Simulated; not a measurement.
# Hg2Be4, r2SCAN: a self-consistent calculation at fixed positions

Program: an electronic-structure code (development build), plane waves with its own PAW datasets. The cell is a known structure type with other elements put in, at an estimated volume. It was generated, and needn't be a real material.

## Input

Lengths are in Å, energies in eV and positions fractional. Keys for the starting density, mixing and convergence are left out.

```yaml
crystal:
  lattice:
    - [0.0, 0.0, 4.643022]
    - [3.027168, -3.027168, 2.321511]
    - [3.027168, 3.027168, -2.321511]
  atoms:
    - { symbol: Hg, position: [0.25, 0.0, 0.0] }
    - { symbol: Hg, position: [0.75, 0.0, 0.0] }
    - { symbol: Be, position: [0.658, 0.5, 0.816] }
    - { symbol: Be, position: [0.158, 0.184, 0.5] }
    - { symbol: Be, position: [0.342, 0.5, 0.184] }
    - { symbol: Be, position: [0.842, 0.816, 0.5] }
kpoints:
  mp_grid: { grid: [5, 4, 4], shift: [0.5, 0.5, 0.5] }
magnetization:
  spin_polarized: false
scf:
  occupations: { method: fermi_dirac }
  lower_state_search: "off"
hamiltonian:
  pseudopotentials: { kind: paw }
  xc: r2scan
basis:
  ecutwfc: 500
```

## Result

- Free energy: -28021.9250 eV per cell, -4670.3208 eV per atom (its zero depends on the PAW datasets)
- Energy extrapolated to zero smearing: -28021.8986 eV per cell
- Valence electrons: 48
- k-points at the start of the run: 26
- Spin: not polarised

Electrons near each atom are the smooth valence density's integral over a sphere (radii in Å: Hg 1.40, Be 1.31). The spheres may overlap, only waves up to 11 Å⁻¹ are summed, and the values aren't ionic charges.

| Atom | Electrons |
|---|---|
| Hg 1 | 19.37 |
| Hg 2 | 19.37 |
| Be 3 | 1.59 |
| Be 4 | 1.59 |
| Be 5 | 1.59 |
| Be 6 | 1.59 |

Long-wave Fourier components of the smooth valence density, as its integral over the cell times exp(-iG·r), in electrons:

| h k l | d, Å | Re | Im |
|---|---|---|---|
| 0 0 1 | 4.281 | 29.9 | 0.00 |
| 0 1 0 | 4.281 | 29.9 | 0.00 |
| 0 1 1 | 3.027 | 24.3 | 0.00 |
| 0 1 -1 | 3.027 | 24.3 | 0.00 |
| 1 0 1 | 2.339 | -0.38 | 0.00 |
| 1 0 -2 | 2.339 | 0.37 | 0.00 |
| 1 1 1 | 2.339 | 0.38 | 0.00 |
| 1 1 -2 | 2.339 | -0.37 | 0.00 |
| 1 2 0 | 2.339 | -0.37 | 0.00 |
| 1 2 -1 | 2.339 | 0.37 | 0.00 |
| 1 -1 0 | 2.339 | 0.38 | 0.00 |
| 1 -1 -1 | 2.339 | -0.38 | 0.00 |
| 2 1 -1 | 2.321 | -18.7 | 0.00 |
| 0 0 2 | 2.140 | 17.0 | 0.00 |

This state isn't known to be the ground state.
